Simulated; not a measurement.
# AsF, BLYP with spin-orbit coupling: a self-consistent calculation at fixed positions

Program: an electronic-structure code (development build), plane waves with its own PAW datasets. The cell is a known structure type with other elements put in, at an estimated volume. It was generated, and needn't be a real material.

## Input

Lengths are in Å, energies in eV and positions fractional. Keys for the starting density, mixing and convergence are left out.

```yaml
crystal:
  lattice:
    - [0.0, 2.485263, 2.485263]
    - [2.485263, 0.0, 2.485263]
    - [2.485263, 2.485263, 0.0]
  atoms:
    - { symbol: As, position: [0.0, 0.0, 0.0] }
    - { symbol: F, position: [0.5, 0.5, 0.5] }
kpoints:
  mp_grid: { grid: [6, 6, 6], shift: [0.0, 0.0, 0.0] }
magnetization:
  noncollinear: true
  spin_orbit: true
scf:
  occupations: { method: fermi_dirac }
hamiltonian:
  pseudopotentials: { kind: paw_fr }
  xc: blyp
basis:
  ecutwfc: 420
```

## Result

- Free energy: -5675.0931 eV per cell, -2837.5465 eV per atom (its zero depends on the PAW datasets)
- Energy extrapolated to zero smearing: -5675.0693 eV per cell
- Valence electrons: 22
- k-points at the start of the run: 16
- Spin: spinor wavefunctions, with every site's spin moment under 0.01 μB

Electrons near each atom are the smooth valence density's integral over a sphere (radii in Å: As 1.40, F 0.96). The spheres may overlap, only waves up to 11 Å⁻¹ are summed, and the values aren't ionic charges.

| Atom | Electrons |
|---|---|
| As 1 | 13.46 |
| F 2 | 6.63 |

Long-wave Fourier components of the smooth valence density, as its integral over the cell times exp(-iG·r), in electrons:

| h k l | d, Å | Re | Im |
|---|---|---|---|
| 0 0 1 | 2.870 | 4.33 | 0.00 |
| 0 1 0 | 2.870 | 4.33 | 0.00 |
| 1 0 0 | 2.870 | 4.33 | 0.00 |
| 1 1 1 | 2.870 | 4.33 | 0.00 |
| 0 1 1 | 2.485 | 13.5 | 0.00 |
| 1 0 1 | 2.485 | 13.5 | 0.00 |
| 1 1 0 | 2.485 | 13.5 | 0.00 |
| 1 1 2 | 1.757 | 9.65 | 0.00 |
| 1 2 1 | 1.757 | 9.65 | 0.00 |
| 1 -1 0 | 1.757 | 9.65 | 0.00 |
| 2 1 1 | 1.757 | 9.65 | 0.00 |
| 0 1 -1 | 1.757 | 9.65 | 0.00 |
| 1 0 -1 | 1.757 | 9.65 | 0.00 |
| 0 1 2 | 1.499 | 2.50 | 0.00 |

This state isn't known to be the ground state.
